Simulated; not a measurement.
# NiP2H2, a composed functional: a self-consistent calculation at fixed positions

Program: an electronic-structure code (development build), plane waves with its own PAW datasets. The cell is a known structure type with other elements put in, then strained and with its atoms displaced. It was generated, and needn't be a real material.

## Input

Lengths are in Å, energies in eV and positions fractional. Keys for the starting density, mixing and convergence are left out.

```yaml
crystal:
  lattice:
    - [3.47477, 0.000701, -0.001179]
    - [-1.736778, 3.050695, 0.037635]
    - [-0.001737, 0.063013, 5.107768]
  atoms:
    - { symbol: Ni, position: [0.988314, 0.992095, 0.003924] }
    - { symbol: P, position: [0.324138, 0.661114, 0.207701] }
    - { symbol: P, position: [0.652159, 0.322462, 0.789642] }
    - { symbol: H, position: [0.334857, 0.657955, 0.452089] }
    - { symbol: H, position: [0.680687, 0.350688, 0.539389] }
kpoints:
  mp_grid: { grid: [4, 4, 2], shift: [0, 0, 0] }
magnetization:
  spin_polarized: false
scf:
  occupations: { method: fermi_dirac }
hamiltonian:
  pseudopotentials: { kind: paw }
  xc: { exchange: pbesol, correlation: pbesol, exx: { coeff: 0.34 } }
basis:
  ecutwfc: 420
```

## Result

The hybrid ran on the mesh above. Its free energy and density were then corrected to a 6×6×4 mesh, by adding the change that a PBEsol run showed between the two meshes.

- Free energy: -7341.2481 eV per cell, -1468.2496 eV per atom (its zero depends on the PAW datasets)
- Valence electrons: 30
- k-points at the start of the run: 20
- Spin: not polarised

Electrons near each atom are the smooth valence density's integral over a sphere (radii in Å: Ni 1.38, P 1.39, H 0.66). The spheres may overlap, only waves up to 11 Å⁻¹ are summed, and the values aren't ionic charges.

| Atom | Electrons |
|---|---|
| Ni 1 | 18.36 |
| P 2 | 5.03 |
| P 3 | 4.95 |
| H 4 | 0.90 |
| H 5 | 0.87 |

Long-wave Fourier components of the smooth valence density, as its integral over the cell times exp(-iG·r), in electrons:

| h k l | d, Å | Re | Im |
|---|---|---|---|
| 0 0 1 | 5.107 | 16.4 | -0.43 |
| 0 1 0 | 3.050 | 11.3 | 0.62 |
| 1 0 0 | 3.020 | 11.3 | 0.89 |
| 1 -1 0 | 3.019 | 11.4 | 0.31 |
| 0 1 1 | 2.647 | 15.5 | 0.42 |
| 1 -1 -1 | 2.613 | 10.5 | 0.56 |
| 1 0 1 | 2.613 | 10.5 | 0.44 |
| 0 1 -1 | 2.591 | 10.6 | 0.81 |
| 1 0 -1 | 2.586 | 15.0 | 1.28 |
| 1 -1 1 | 2.584 | 15.1 | 0.04 |
| 0 0 2 | 2.553 | 11.5 | -0.59 |
| 0 1 2 | 1.982 | 9.93 | 0.02 |
| 1 -1 -2 | 1.962 | 10.4 | 0.74 |
| 1 0 2 | 1.961 | 10.4 | 0.23 |

This state isn't known to be the ground state.
